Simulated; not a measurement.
# Pr2O4, r2SCAN: a self-consistent calculation at fixed positions

Program: an electronic-structure code (development build), plane waves with its own PAW datasets. The cell is a known structure type with other elements put in, at an estimated volume. It was generated, and needn't be a real material.

## Input

Lengths are in Å, energies in eV and positions fractional. Keys for the starting density, mixing and convergence are left out.

```yaml
crystal:
  lattice:
    - [2.70153341, 2.70153341, 0.0]
    - [-2.70153341, 2.70153341, 0.0]
    - [0.0, 0.0, 5.40306682]
  atoms:
    - { symbol: Pr, position: [0.0, 0.0, 0.0], spin: 1.0 }
    - { symbol: Pr, position: [0.5, 0.5, 0.5], spin: 1.0 }
    - { symbol: O, position: [0.5, 0.0, 0.25] }
    - { symbol: O, position: [0.0, 0.5, 0.75] }
    - { symbol: O, position: [0.5, 0.0, 0.75] }
    - { symbol: O, position: [0.0, 0.5, 0.25] }
kpoints:
  mp_grid: { grid: [5, 5, 4], shift: [0.5, 0.5, 0.0] }
magnetization:
  spin_polarized: true
scf:
  occupations: { method: fermi_dirac, width: 0.031 }
hamiltonian:
  pseudopotentials: { kind: paw }
  xc: r2scan
basis:
  ecutwfc: 500
```

## Result

- Free energy: -16181.6121 eV per cell, -2696.9353 eV per atom (its zero depends on the PAW datasets)
- Energy extrapolated to zero smearing: -16181.6120 eV per cell
- Valence electrons: 50
- k-points at the start of the run: 51 (the crystal's symmetry wasn't imposed)
- Spin: collinear
- Total spin moment of the cell: about 2.0 μB

Electrons near each atom are the smooth valence density's integral over a sphere (radii in Å: Pr 1.40, O 0.95). The spheres may overlap, only waves up to 11 Å⁻¹ are summed, and the values aren't ionic charges. The spin moments are the program's own, from other spheres that don't overlap.

| Atom | Electrons | Spin moment, μB |
|---|---|---|
| Pr 1 | 10.49 | 1.18 |
| Pr 2 | 10.49 | 1.17 |
| O 3 | 5.71 | -0.12 |
| O 4 | 5.71 | -0.12 |
| O 5 | 5.71 | -0.12 |
| O 6 | 5.71 | -0.12 |

Long-wave Fourier components of the smooth valence density, as its integral over the cell times exp(-iG·r), in electrons:

| h k l | d, Å | Re | Im |
|---|---|---|---|
| 0 1 1 | 3.119 | 11.7 | 0.00 |
| 0 1 -1 | 3.119 | 11.7 | 0.00 |
| 1 0 1 | 3.119 | 11.7 | 0.00 |
| 1 0 -1 | 3.119 | 11.7 | 0.00 |
| 0 0 2 | 2.701 | -7.54 | 0.00 |
| 1 1 0 | 2.701 | -7.57 | 0.00 |
| 1 -1 0 | 2.701 | -7.55 | 0.00 |
| 0 2 0 | 1.910 | 15.3 | 0.00 |
| 1 1 2 | 1.910 | 15.3 | 0.00 |
| 1 1 -2 | 1.910 | 15.3 | 0.00 |
| 1 -1 2 | 1.910 | 15.3 | 0.00 |
| 1 -1 -2 | 1.910 | 15.3 | 0.00 |
| 2 0 0 | 1.910 | 15.3 | 0.00 |
| 0 1 3 | 1.629 | 1.81 | 0.00 |

This state isn't known to be the ground state. An open f shell has many self-consistent states, and a run often ends in a higher one.
